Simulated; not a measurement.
# CoO3Ca2, PBE: a self-consistent calculation at fixed positions

Program: an electronic-structure code (development build), plane waves with its own PAW datasets. The cell is strained, with displaced atoms. It was generated, and needn't be a real material.

## Input

Lengths are in Å, energies in eV and positions fractional. Keys for the starting density, mixing and convergence are left out.

```yaml
crystal:
  lattice:
    - [2.309313, 2.262183, -0.049883]
    - [2.319371, -2.27285, -0.027453]
    - [1.641923, 0.049434, -10.551841]
  atoms:
    - { symbol: Co, position: [0.741668, 0.650001, 0.498081], spin: 0.94 }
    - { symbol: O, position: [0.117651, 0.18344, 0.513261] }
    - { symbol: O, position: [0.842264, 0.80148, 0.336193] }
    - { symbol: Ca, position: [0.306116, 0.355625, 0.276898] }
    - { symbol: Ca, position: [0.174125, 0.19906, 0.733009] }
    - { symbol: O, position: [0.753675, 0.703494, 0.672132] }
kpoints:
  mp_grid: { grid: [6, 6, 2], shift: [0.5, 0.0, 0.0] }
magnetization:
  spin_polarized: true
scf:
  occupations: { method: fermi_dirac, width: 0.0256 }
hamiltonian:
  pseudopotentials: { kind: paw }
  xc: pbe
basis:
  ecutwfc: 420
```

## Result

- Free energy: -10464.3102 eV per cell, -1744.0517 eV per atom (its zero depends on the PAW datasets)
- Energy extrapolated to zero smearing: -10464.3064 eV per cell
- Valence electrons: 55
- k-points at the start of the run: 36
- Spin: collinear
- Total spin moment of the cell: about 2.5 μB

Electrons near each atom are the smooth valence density's integral over a sphere (radii in Å: Co 1.39, O 0.95, Ca 1.40). The spheres may overlap, only waves up to 11 Å⁻¹ are summed, and the values aren't ionic charges. The spin moments are the program's own, from other spheres that don't overlap.

| Atom | Electrons | Spin moment, μB |
|---|---|---|
| Co 1 | 17.32 | 1.82 |
| O 2 | 5.59 | 0.22 |
| O 3 | 5.77 | 0.07 |
| Ca 4 | 8.65 | 0.00 |
| Ca 5 | 8.65 | 0.00 |
| O 6 | 5.68 | 0.05 |

Long-wave Fourier components of the smooth valence density, as its integral over the cell times exp(-iG·r), in electrons:

| h k l | d, Å | Re | Im |
|---|---|---|---|
| 0 0 1 | 10.523 | -30.8 | 0.55 |
| 0 0 2 | 5.261 | -0.26 | 0.64 |
| 0 0 3 | 3.507 | -2.79 | -0.62 |
| 0 1 0 | 3.226 | -7.36 | 4.83 |
| 1 0 0 | 3.206 | 6.16 | 7.47 |
| 0 1 1 | 3.187 | 7.28 | -5.92 |
| 1 0 1 | 3.182 | -4.71 | -9.44 |
| 0 1 -1 | 2.991 | 4.51 | -11.8 |
| 1 0 -1 | 2.964 | -3.34 | -14.6 |
| 1 0 2 | 2.907 | 0.99 | 15.0 |
| 0 1 2 | 2.900 | -4.67 | 11.0 |
| 0 0 4 | 2.631 | 20.4 | -1.43 |
| 0 1 -2 | 2.621 | -3.05 | 9.71 |
| 1 0 -2 | 2.596 | 0.37 | 13.3 |

This state isn't known to be the ground state.
